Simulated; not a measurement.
# Li2Yb2F8, PBE: a self-consistent calculation at fixed positions

Program: an electronic-structure code (development build), plane waves with its own PAW datasets. The cell is strained, with displaced atoms. It was generated, and needn't be a real material.

## Input

Lengths are in Å, energies in eV and positions fractional. Keys for the starting density, mixing and convergence are left out.

```yaml
crystal:
  lattice:
    - [-0.065108, 5.341187, -0.091817]
    - [5.129555, -0.065108, 0.035833]
    - [2.495271, 2.732727, -5.504183]
  atoms:
    - { symbol: Li, position: [0.413594, 0.118875, 0.773537] }
    - { symbol: Li, position: [0.614454, 0.939903, 0.250995] }
    - { symbol: Yb, position: [0.845254, 0.625954, 0.733976] }
    - { symbol: Yb, position: [0.159569, 0.376728, 0.272371] }
    - { symbol: F, position: [0.889513, 0.673381, 0.068922] }
    - { symbol: F, position: [0.186469, 0.005022, 0.574723] }
    - { symbol: F, position: [0.577877, 0.263044, 0.082278] }
    - { symbol: F, position: [0.725448, 0.393218, 0.588471] }
    - { symbol: F, position: [0.130602, 0.344831, 0.941365] }
    - { symbol: F, position: [0.807735, 0.964718, 0.421084] }
    - { symbol: F, position: [0.447294, 0.750043, 0.94056] }
    - { symbol: F, position: [0.357451, 0.614965, 0.349792] }
kpoints:
  mp_grid: { grid: [4, 4, 4], shift: [0.5, 0.0, 0.0] }
magnetization:
  spin_polarized: false
scf:
  occupations: { method: fermi_dirac }
  lower_state_search: "off"
hamiltonian:
  pseudopotentials: { kind: paw }
  xc: pbe
basis:
  ecutwfc: 420
```

## Result

- Free energy: -34482.5577 eV per cell, -2873.5465 eV per atom (its zero depends on the PAW datasets)
- Energy extrapolated to zero smearing: -34482.2192 eV per cell
- Valence electrons: 110
- k-points at the start of the run: 32
- Spin: not polarised

Electrons near each atom are the smooth valence density's integral over a sphere (radii in Å: Li 1.40, Yb 1.40, F 0.96). The spheres may overlap, only waves up to 11 Å⁻¹ are summed, and the values aren't ionic charges.

| Atom | Electrons |
|---|---|
| Li 1 | 3.51 |
| Li 2 | 4.21 |
| Yb 3 | 22.08 |
| Yb 4 | 22.18 |
| F 5 | 6.65 |
| F 6 | 6.73 |
| F 7 | 6.78 |
| F 8 | 6.78 |
| F 9 | 6.68 |
| F 10 | 6.74 |
| F 11 | 6.76 |
| F 12 | 6.79 |

Long-wave Fourier components of the smooth valence density, as its integral over the cell times exp(-iG·r), in electrons:

| h k l | d, Å | Re | Im |
|---|---|---|---|
| 0 0 1 | 5.473 | -1.66 | -3.25 |
| 1 0 1 | 4.864 | -32.5 | 1.29 |
| 1 0 0 | 4.734 | 15.5 | 1.78 |
| 0 1 0 | 4.667 | -28.5 | 1.45 |
| 0 1 1 | 4.621 | -27.3 | 1.83 |
| 1 -1 0 | 3.744 | 6.65 | 0.33 |
| 1 1 1 | 3.653 | 9.88 | -0.12 |
| 1 -1 1 | 3.140 | 34.4 | -0.19 |
| 1 0 2 | 3.062 | 4.04 | 0.02 |
| 1 1 2 | 3.059 | 26.9 | -6.74 |
| 1 -1 -1 | 3.043 | -42.9 | 2.07 |
| 1 1 0 | 3.019 | -29.0 | -0.02 |
| 0 1 -1 | 2.992 | 10.4 | -0.30 |
| 1 0 -1 | 2.965 | 16.4 | -4.41 |

This state isn't known to be the ground state.
